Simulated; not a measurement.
# Ru, PBE: a self-consistent calculation at fixed positions

Program: an electronic-structure code (development build), plane waves with its own PAW datasets. The system is an isolated atom, molecule or cluster in a periodic box.

## Input

Lengths are in Å, energies in eV and positions fractional. Keys for the starting density, mixing and convergence are left out.

```yaml
crystal:
  lattice:
    - [10.79673, 0.0, 0.0]
    - [0.0, 11.769495, 0.0]
    - [0.0, 0.0, 11.227902]
  atoms:
    - { symbol: Ru, position: [0.67498, 0.689365, 0.975977] }
kpoints:
  mp_grid: { grid: [1, 1, 1], shift: [0.0, 0.0, 0.0] }
magnetization:
  spin_polarized: false
scf:
  occupations: { method: fermi_dirac, width: 0.052 }
  lower_state_search: "off"
hamiltonian:
  pseudopotentials: { kind: paw }
  xc: pbe
basis:
  ecutwfc: 420
```

## Result

- Free energy: -5870.1342 eV per cell, -5870.1342 eV per atom (its zero depends on the PAW datasets)
- Energy extrapolated to zero smearing: -5869.9681 eV per cell
- Valence electrons: 16
- k-points at the start of the run: 1
- Spin: not polarised

Electrons near each atom are the smooth valence density's integral over a sphere (radii in Å: Ru 1.40). The spheres may overlap, only waves up to 11 Å⁻¹ are summed, and the values aren't ionic charges.

| Atom | Electrons |
|---|---|
| Ru 1 | 14.61 |

Long-wave Fourier components of the smooth valence density, as its integral over the cell times exp(-iG·r), in electrons:

| h k l | d, Å | Re | Im |
|---|---|---|---|
| 0 1 0 | 11.770 | -5.73 | 14.3 |
| 0 0 1 | 11.228 | 15.2 | 2.31 |
| 1 0 0 | 10.797 | -6.94 | 13.6 |
| 0 1 1 | 8.124 | -7.50 | 12.7 |
| 0 1 -1 | 8.124 | -3.37 | 14.4 |
| 1 1 0 | 7.956 | -9.70 | -11.1 |
| 1 -1 0 | 7.956 | 14.7 | 1.33 |
| 1 0 1 | 7.782 | -8.56 | 11.9 |
| 1 0 -1 | 7.782 | -4.63 | 13.9 |
| 1 1 1 | 6.492 | -7.62 | -12.0 |
| 1 1 -1 | 6.492 | -10.8 | -9.15 |
| 1 -1 1 | 6.492 | 13.8 | 3.39 |
| 1 -1 -1 | 6.492 | 14.1 | -0.86 |
| 0 2 0 | 5.885 | -10.0 | -9.55 |

This state isn't known to be the ground state.
